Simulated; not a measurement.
# Co2As4, r2SCAN with spin-orbit coupling: a self-consistent calculation at fixed positions

Program: an electronic-structure code (development build), plane waves with its own PAW datasets. The cell is a known structure type with other elements put in, then strained and with its atoms displaced. It was generated, and needn't be a real material.

## Input

Lengths are in Å, energies in eV and positions fractional. Keys for the starting density, mixing and convergence are left out.

```yaml
crystal:
  lattice:
    - [5.360006, 0.024764, 0.033049]
    - [0.028211, 6.077075, 0.013912]
    - [0.018075, 0.006679, 2.912183]
  atoms:
    - { symbol: Co, position: [0.995186, 0.010886, 0.996008] }
    - { symbol: Co, position: [0.482836, 0.474707, 0.498335] }
    - { symbol: As, position: [0.157134, 0.33766, 0.973062] }
    - { symbol: As, position: [0.844292, 0.598025, 0.959563] }
    - { symbol: As, position: [0.687271, 0.096261, 0.491691] }
    - { symbol: As, position: [0.331564, 0.919679, 0.405405] }
kpoints:
  mp_grid: { grid: [4, 3, 6], shift: [0.5, 0.5, 0.5] }
magnetization:
  noncollinear: true
  spin_orbit: true
scf:
  occupations: { method: fermi_dirac }
hamiltonian:
  pseudopotentials: { kind: paw_fr }
  xc: r2scan
basis:
  ecutwfc: 500
```

## Result

- Free energy: -29705.9094 eV per cell, -4950.9849 eV per atom (its zero depends on the PAW datasets)
- Energy extrapolated to zero smearing: -29705.8596 eV per cell
- Valence electrons: 94
- k-points at the start of the run: 36
- Spin: spinor wavefunctions, with every site's spin moment under 0.01 μB

Electrons near each atom are the smooth valence density's integral over a sphere (radii in Å: Co 1.39, As 1.40). The spheres may overlap, only waves up to 11 Å⁻¹ are summed, and the values aren't ionic charges.

| Atom | Electrons |
|---|---|
| Co 1 | 17.43 |
| Co 2 | 16.66 |
| As 3 | 14.49 |
| As 4 | 14.18 |
| As 5 | 14.49 |
| As 6 | 14.36 |

Long-wave Fourier components of the smooth valence density, as the integral over the cell of the density times exp(-iG·r), in electrons:

| h k l | d, Å | Re | Im |
|---|---|---|---|
| 0 1 0 | 6.077 | 4.92 | -8.34 |
| 1 0 0 | 5.359 | 3.14 | -0.57 |
| 1 1 0 | 4.038 | 7.75 | -1.58 |
| 1 -1 0 | 4.001 | 13.8 | -0.22 |
| 0 2 0 | 3.038 | 32.3 | 0.80 |
| 0 0 1 | 2.912 | 1.28 | -1.73 |
| 2 0 0 | 2.680 | 4.93 | 4.65 |
| 1 2 0 | 2.654 | 25.6 | -2.31 |
| 1 -2 0 | 2.633 | -32.6 | 10.1 |
| 0 1 1 | 2.631 | -0.62 | -7.19 |
| 0 1 -1 | 2.622 | -5.00 | 7.16 |
| 1 0 1 | 2.572 | 35.4 | 4.74 |
| 1 0 -1 | 2.546 | 44.2 | -5.47 |
| 2 1 0 | 2.460 | -22.2 | -2.86 |

A later search on this cell and these settings reached a lower state, so the state above isn't the ground state.
